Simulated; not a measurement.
# Bi4Pd4, r2SCAN: a self-consistent calculation at fixed positions

Program: an electronic-structure code (development build), plane waves with its own PAW datasets. The cell is strained, with displaced atoms. It was generated, and needn't be a real material.

## Input

Lengths are in Å, energies in eV and positions fractional. Keys for the starting density, mixing and convergence are left out.

```yaml
crystal:
  lattice:
    - [4.201627, 0.00714, -5.715807]
    - [-2.09259, 3.652964, 0.001517]
    - [4.241948, 0.035131, 5.745782]
  atoms:
    - { symbol: Bi, position: [0.061733, 0.656353, 0.302513] }
    - { symbol: Bi, position: [0.562782, 0.690487, 0.786202] }
    - { symbol: Bi, position: [0.45395, 0.296042, 0.192315] }
    - { symbol: Bi, position: [0.944133, 0.333476, 0.698884] }
    - { symbol: Pd, position: [0.008833, 0.01348, 0.010131] }
    - { symbol: Pd, position: [0.494511, 0.001943, 0.506086] }
    - { symbol: Pd, position: [0.251056, 0.972975, 0.747974] }
    - { symbol: Pd, position: [0.770008, 0.021746, 0.260414] }
kpoints:
  mp_grid: { grid: [3, 5, 3], shift: [0.5, 0.0, 0.5] }
magnetization:
  spin_polarized: false
scf:
  occupations: { method: fermi_dirac }
  lower_state_search: "off"
hamiltonian:
  pseudopotentials: { kind: paw }
  xc: r2scan
basis:
  ecutwfc: 500
```

## Result

- Free energy: -77589.3258 eV per cell, -9698.6657 eV per atom (its zero depends on the PAW datasets)
- Energy extrapolated to zero smearing: -77589.2694 eV per cell
- Valence electrons: 132
- k-points at the start of the run: 23
- Spin: not polarised

Electrons near each atom are the smooth valence density's integral over a sphere (radii in Å: Bi 1.40, Pd 1.40). The spheres may overlap, only waves up to 11 Å⁻¹ are summed, and the values aren't ionic charges.

| Atom | Electrons |
|---|---|
| Bi 1 | 12.92 |
| Bi 2 | 12.88 |
| Bi 3 | 12.87 |
| Bi 4 | 12.88 |
| Pd 5 | 17.43 |
| Pd 6 | 17.47 |
| Pd 7 | 17.40 |
| Pd 8 | 17.39 |

Long-wave Fourier components of the smooth valence density, as its integral over the cell times exp(-iG·r), in electrons:

| h k l | d, Å | Re | Im |
|---|---|---|---|
| 0 0 1 | 6.210 | -2.03 | 0.15 |
| 1 0 0 | 6.162 | 1.69 | -0.77 |
| 1 0 -1 | 5.731 | 2.19 | 2.39 |
| 1 -1 0 | 3.953 | -6.15 | -0.40 |
| 0 1 -1 | 3.951 | 6.67 | -1.39 |
| 1 0 1 | 3.674 | 29.7 | -4.00 |
| 0 1 0 | 3.663 | 36.9 | -1.45 |
| 1 -1 1 | 3.642 | 36.5 | -2.64 |
| 1 0 -2 | 3.401 | 0.39 | -3.57 |
| 2 0 -1 | 3.378 | -1.47 | -0.83 |
| 0 0 2 | 3.105 | -26.5 | -2.87 |
| 1 -1 -1 | 3.093 | 28.5 | 0.42 |
| 2 0 0 | 3.081 | 24.7 | 0.87 |
| 1 1 -1 | 3.080 | -29.3 | 1.31 |

This state isn't known to be the ground state.
